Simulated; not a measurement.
# Ag2Nd2, r2SCAN: a self-consistent calculation at fixed positions

Program: an electronic-structure code (development build), plane waves with its own PAW datasets. The cell is strained, with displaced atoms. It was generated, and needn't be a real material.

## Input

Lengths are in Å, energies in eV and positions fractional. Keys for the starting density, mixing and convergence are left out.

```yaml
crystal:
  lattice:
    - [3.695018, 0.016273, -3.717258]
    - [0.01319, 3.668189, -0.003084]
    - [3.644423, 0.010106, 3.666662]
  atoms:
    - { symbol: Ag, position: [0.036678, 0.996493, 0.950415] }
    - { symbol: Ag, position: [0.446614, 0.954269, 0.571746] }
    - { symbol: Nd, position: [0.996773, 0.510871, 0.488728] }
    - { symbol: Nd, position: [0.511786, 0.635112, 0.0403] }
kpoints:
  mp_grid: { grid: [4, 5, 4], shift: [0.0, 0.0, 0.5] }
magnetization:
  spin_polarized: false
scf:
  occupations: { method: gaussian, width: 0.0309 }
  lower_state_search: standard
hamiltonian:
  pseudopotentials: { kind: paw }
  xc: r2scan
basis:
  ecutwfc: 500
```

## Result

- Free energy: -29892.5352 eV per cell, -7473.1338 eV per atom (its zero depends on the PAW datasets)
- Energy extrapolated to zero smearing: -29892.5258 eV per cell
- Valence electrons: 66
- k-points at the start of the run: 40
- Spin: not polarised

Electrons near each atom are the smooth valence density's integral over a sphere (radii in Å: Ag 1.40, Nd 1.40). The spheres may overlap, only waves up to 11 Å⁻¹ are summed, and the values aren't ionic charges.

| Atom | Electrons |
|---|---|
| Ag 1 | 18.21 |
| Ag 2 | 18.24 |
| Nd 3 | 11.54 |
| Nd 4 | 11.60 |

Long-wave Fourier components of the smooth valence density, as its integral over the cell times exp(-iG·r), in electrons:

| h k l | d, Å | Re | Im |
|---|---|---|---|
| 1 0 0 | 5.241 | 0.51 | -8.21 |
| 0 0 1 | 5.170 | 0.54 | 8.84 |
| 1 0 -1 | 3.692 | 6.36 | 1.72 |
| 1 0 1 | 3.669 | 12.8 | 1.38 |
| 0 1 0 | 3.668 | 14.7 | 11.1 |
| 1 1 0 | 3.014 | -0.45 | -14.9 |
| 0 1 1 | 2.997 | 3.03 | 12.0 |
| 1 -1 0 | 2.996 | -2.22 | 0.27 |
| 0 1 -1 | 2.986 | 3.84 | -9.27 |
| 2 0 0 | 2.621 | 29.7 | 1.41 |
| 1 1 -1 | 2.604 | 24.6 | 0.32 |
| 1 1 1 | 2.604 | 29.6 | -1.74 |
| 1 -1 -1 | 2.600 | 27.4 | 4.04 |
| 1 -1 1 | 2.585 | 31.2 | -0.24 |

This state isn't known to be the ground state.
